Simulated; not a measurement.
# Ba8H8Br8, a composed functional: a self-consistent calculation at fixed positions

Program: an electronic-structure code (development build), plane waves with its own PAW datasets. The cell is strained, with displaced atoms. It was generated, and needn't be a real material.

## Input

Lengths are in Å, energies in eV and positions fractional. Keys for the starting density, mixing and convergence are left out.

```yaml
crystal:
  lattice:
    - [4.518673, -0.044021, -7.332639]
    - [0.008066, 9.063175, 0.059052]
    - [4.527947, 0.052087, 7.338337]
  atoms:
    - { symbol: Ba, position: [0.362308, 0.222413, 0.548702] }
    - { symbol: Ba, position: [0.391151, 0.756818, 0.608869] }
    - { symbol: Ba, position: [0.929603, 0.224749, 0.104424] }
    - { symbol: Ba, position: [0.898538, 0.761126, 0.090378] }
    - { symbol: Ba, position: [0.352378, 0.989102, 0.155336] }
    - { symbol: Ba, position: [0.362235, 0.483684, 0.201544] }
    - { symbol: Ba, position: [0.800419, 0.997218, 0.603173] }
    - { symbol: Ba, position: [0.853594, 0.487256, 0.673874] }
    - { symbol: H, position: [0.989433, 0.982829, 0.015525] }
    - { symbol: H, position: [0.944131, 0.460894, 0.969967] }
    - { symbol: H, position: [0.517567, 0.995703, 0.533308] }
    - { symbol: H, position: [0.458537, 0.472718, 0.515343] }
    - { symbol: H, position: [0.258613, 0.25468, 0.246739] }
    - { symbol: H, position: [0.20692, 0.793511, 0.232916] }
    - { symbol: H, position: [0.753236, 0.231199, 0.786101] }
    - { symbol: H, position: [0.751816, 0.748808, 0.749448] }
    - { symbol: Br, position: [0.149015, 0.232008, 0.858826] }
    - { symbol: Br, position: [0.172647, 0.75145, 0.841271] }
    - { symbol: Br, position: [0.67084, 0.268096, 0.35911] }
    - { symbol: Br, position: [0.671411, 0.757203, 0.360686] }
    - { symbol: Br, position: [0.05516, 0.007251, 0.39523] }
    - { symbol: Br, position: [0.101739, 0.519318, 0.399599] }
    - { symbol: Br, position: [0.597586, 0.984607, 0.889029] }
    - { symbol: Br, position: [0.581243, 0.489878, 0.910742] }
kpoints:
  mp_grid: { grid: [3, 2, 3], shift: [0.5, 0.5, 0.0] }
magnetization:
  spin_polarized: false
scf:
  occupations: { method: fermi_dirac }
  lower_state_search: "off"
hamiltonian:
  pseudopotentials: { kind: paw }
  xc:
    exchange: { pbe: { weight: 1.0, kappa: 1.178, mu: 0.2751 } }
    correlation: pbe
basis:
  ecutwfc: 420
```

## Result

- Free energy: -70802.4380 eV per cell, -2950.1016 eV per atom (its zero depends on the PAW datasets)
- Energy extrapolated to zero smearing: -70802.4380 eV per cell
- Valence electrons: 144
- k-points at the start of the run: 9
- Spin: not polarised

Electrons near each atom are the smooth valence density's integral over a sphere (radii in Å: Ba 1.40, H 0.66, Br 1.40). The spheres may overlap, only waves up to 11 Å⁻¹ are summed, and the values aren't ionic charges.

| Atom | Electrons |
|---|---|
| Ba 1 | 7.40 |
| Ba 2 | 7.36 |
| Ba 3 | 7.42 |
| Ba 4 | 7.40 |
| Ba 5 | 7.37 |
| Ba 6 | 7.38 |
| Ba 7 | 7.43 |
| Ba 8 | 7.37 |
| H 9 | 0.68 |
| H 10 | 0.68 |
| H 11 | 0.70 |
| H 12 | 0.67 |
| H 13 | 0.71 |
| H 14 | 0.68 |
| H 15 | 0.65 |
| H 16 | 0.66 |
| Br 17 | 6.14 |
| Br 18 | 6.13 |
| Br 19 | 6.19 |
| Br 20 | 6.19 |
| Br 21 | 6.21 |
| Br 22 | 6.16 |
| Br 23 | 6.17 |
| Br 24 | 6.11 |

Long-wave Fourier components of the smooth valence density, as the integral over the cell of the density times exp(-iG·r), in electrons:

| h k l | d, Å | Re | Im |
|---|---|---|---|
| 0 1 0 | 9.063 | 4.54 | -0.16 |
| 0 0 1 | 7.705 | -3.93 | -3.23 |
| 1 0 0 | 7.696 | 0.90 | 0.12 |
| 1 0 -1 | 7.335 | 13.8 | 1.61 |
| 0 1 1 | 5.894 | -3.34 | 0.36 |
| 1 -1 0 | 5.882 | 1.86 | 3.38 |
| 1 1 0 | 5.851 | -0.74 | -0.48 |
| 0 1 -1 | 5.846 | 2.69 | 1.42 |
| 1 -1 -1 | 5.738 | 1.93 | 5.20 |
| 1 1 -1 | 5.665 | -2.98 | -2.92 |
| 0 2 0 | 4.531 | 0.41 | 2.57 |
| 1 0 1 | 4.523 | 0.49 | -1.94 |
| 1 0 -2 | 4.304 | 1.17 | 3.90 |
| 2 0 -1 | 4.300 | 3.38 | 2.06 |

This state isn't known to be the ground state.
